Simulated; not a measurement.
# BaNd2NiO5, PBE: a self-consistent calculation at fixed positions

Program: an electronic-structure code (development build), plane waves with its own PAW datasets. The cell is a known structure type with other elements put in, then strained and with its atoms displaced. It was generated, and needn't be a real material.

## Input

Lengths are in Å, energies in eV and positions fractional. Keys for the starting density, mixing and convergence are left out.

```yaml
crystal:
  lattice:
    - [0.00757, 5.92884, -0.060141]
    - [3.85174, 0.004904, -0.041351]
    - [1.992449, 3.026041, -5.950542]
  atoms:
    - { symbol: Ba, position: [0.005423, 0.004674, 0.999275] }
    - { symbol: Nd, position: [0.704902, 0.187307, 0.595376] }
    - { symbol: Nd, position: [0.293834, 0.816747, 0.404209] }
    - { symbol: Ni, position: [0.491828, 0.499438, 0.007265] }
    - { symbol: O, position: [0.106014, 0.339356, 0.301565] }
    - { symbol: O, position: [0.595891, 0.354911, 0.288018] }
    - { symbol: O, position: [0.887462, 0.650597, 0.699094] }
    - { symbol: O, position: [0.39931, 0.651052, 0.706415] }
    - { symbol: O, position: [0.500839, 0.009873, 0.00555] }
kpoints:
  mp_grid: { grid: [4, 5, 3], shift: [0.5, 0.5, 0.0] }
magnetization:
  spin_polarized: true
scf:
  occupations: { method: fermi_dirac }
hamiltonian:
  pseudopotentials: { kind: paw }
  xc: pbe
basis:
  ecutwfc: 420
```

## Result

- Free energy: -29298.9035 eV per cell, -3255.4337 eV per atom (its zero depends on the PAW datasets)
- Energy extrapolated to zero smearing: -29298.8340 eV per cell
- Valence electrons: 86
- k-points at the start of the run: 30
- Spin: collinear
- Total spin moment of the cell: about 4.1 μB

Electrons near each atom are the smooth valence density's integral over a sphere (radii in Å: Ba 1.40, Nd 1.40, Ni 1.38, O 0.95). The spheres may overlap, only waves up to 11 Å⁻¹ are summed, and the values aren't ionic charges. The spin moments are the program's own, from other spheres that don't overlap.

| Atom | Electrons | Spin moment, μB |
|---|---|---|
| Ba 1 | 7.35 | 0.01 |
| Nd 2 | 11.63 | 2.82 |
| Nd 3 | 11.66 | 2.81 |
| Ni 4 | 17.76 | -1.37 |
| O 5 | 5.65 | -0.11 |
| O 6 | 5.61 | -0.11 |
| O 7 | 5.63 | -0.10 |
| O 8 | 5.61 | -0.10 |
| O 9 | 5.74 | -0.11 |

Long-wave Fourier components of the smooth valence density, as its integral over the cell times exp(-iG·r), in electrons:

| h k l | d, Å | Re | Im |
|---|---|---|---|
| 0 0 1 | 5.898 | 4.58 | -0.98 |
| 1 0 1 | 5.340 | -22.6 | 0.01 |
| 1 0 0 | 5.254 | -21.3 | -1.01 |
| 0 1 1 | 3.684 | -14.3 | -0.21 |
| 0 1 0 | 3.638 | -10.2 | -0.63 |
| 1 0 2 | 3.308 | -1.18 | 1.06 |
| 1 0 -1 | 3.247 | -3.53 | -1.54 |
| 1 1 1 | 3.233 | -0.53 | 0.51 |
| 1 -1 0 | 3.226 | -0.20 | 0.14 |
| 2 0 1 | 2.964 | 16.2 | -0.30 |
| 0 0 2 | 2.949 | 10.8 | -1.74 |
| 1 1 2 | 2.870 | 22.5 | 0.02 |
| 1 -1 -1 | 2.839 | 22.7 | 1.19 |
| 1 -1 1 | 2.822 | 20.5 | -0.44 |

This state isn't known to be the ground state. An open f shell has many self-consistent states, and a run often ends in a higher one.
